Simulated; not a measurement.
# Hg4Br4Ag4S4, PBE: a self-consistent calculation at fixed positions

Program: an electronic-structure code (development build), plane waves with its own PAW datasets. The cell is strained, with displaced atoms. It was generated, and needn't be a real material.

## Input

Lengths are in Å, energies in eV and positions fractional. Keys for the starting density, mixing and convergence are left out.

```yaml
crystal:
  lattice:
    - [9.79002, 0.118343, -0.048949]
    - [0.057172, 4.601126, 0.056911]
    - [-0.047823, 0.115092, 9.265472]
  atoms:
    - { symbol: Hg, position: [0.256384, 0.495056, 0.774026] }
    - { symbol: Hg, position: [0.755676, 0.491049, 0.23576] }
    - { symbol: Br, position: [0.256078, 0.99209, 0.985436] }
    - { symbol: Br, position: [0.74829, 0.003848, 0.011389] }
    - { symbol: Br, position: [0.235813, 0.013404, 0.478751] }
    - { symbol: Br, position: [0.747831, 0.008596, 0.509674] }
    - { symbol: Ag, position: [0.075817, 0.99269, 0.213457] }
    - { symbol: Ag, position: [0.417291, 0.004558, 0.20911] }
    - { symbol: Ag, position: [0.577018, 0.002385, 0.798981] }
    - { symbol: Ag, position: [0.913741, 0.982434, 0.789965] }
    - { symbol: S, position: [0.996972, 0.500836, 0.747701] }
    - { symbol: S, position: [0.497577, 0.498745, 0.746139] }
    - { symbol: S, position: [0.499018, 0.494621, 0.244302] }
    - { symbol: S, position: [0.005395, 0.519267, 0.249702] }
    - { symbol: Hg, position: [0.000867, 0.494099, 0.500378] }
    - { symbol: Hg, position: [0.510972, 0.489792, 0.503111] }
kpoints:
  mp_grid: { grid: [2, 4, 2], shift: [0.5, 0.5, 0.0] }
magnetization:
  spin_polarized: false
scf:
  occupations: { method: fermi_dirac }
  lower_state_search: "off"
hamiltonian:
  pseudopotentials: { kind: paw }
  xc: pbe
basis:
  ecutwfc: 420
```

## Result

- Free energy: -100360.9705 eV per cell, -6272.5607 eV per atom (its zero depends on the PAW datasets)
- Energy extrapolated to zero smearing: -100360.9703 eV per cell
- Valence electrons: 208
- k-points at the start of the run: 8
- Spin: not polarised

Electrons near each atom are the smooth valence density's integral over a sphere (radii in Å: Hg 1.40, Br 1.40, Ag 1.40, S 1.32). The spheres may overlap, only waves up to 11 Å⁻¹ are summed, and the values aren't ionic charges.

| Atom | Electrons |
|---|---|
| Hg 1 | 18.54 |
| Hg 2 | 18.52 |
| Br 3 | 6.09 |
| Br 4 | 6.12 |
| Br 5 | 6.04 |
| Br 6 | 6.03 |
| Ag 7 | 18.07 |
| Ag 8 | 18.06 |
| Ag 9 | 18.05 |
| Ag 10 | 18.05 |
| S 11 | 5.45 |
| S 12 | 5.54 |
| S 13 | 5.39 |
| S 14 | 5.50 |
| Hg 15 | 18.71 |
| Hg 16 | 18.68 |

Long-wave Fourier components of the smooth valence density, as its integral over the cell times exp(-iG·r), in electrons:

| h k l | d, Å | Re | Im |
|---|---|---|---|
| 1 0 0 | 9.787 | 0.00 | 1.50 |
| 0 0 1 | 9.263 | -14.5 | -0.42 |
| 1 0 -1 | 6.764 | -4.99 | 0.82 |
| 1 0 1 | 6.692 | 0.52 | -3.97 |
| 2 0 0 | 4.894 | 31.4 | 1.07 |
| 0 0 2 | 4.631 | -51.3 | 3.42 |
| 0 1 0 | 4.599 | 1.38 | -1.43 |
| 2 0 -1 | 4.346 | -25.2 | 4.07 |
| 2 0 1 | 4.308 | -27.5 | 3.60 |
| 1 0 -2 | 4.204 | 3.28 | 1.32 |
| 1 1 0 | 4.202 | -0.05 | 3.23 |
| 1 0 2 | 4.169 | -4.98 | 0.68 |
| 0 1 1 | 4.161 | 41.3 | 1.65 |
| 1 -1 0 | 4.123 | -0.06 | -4.08 |

This state isn't known to be the ground state.
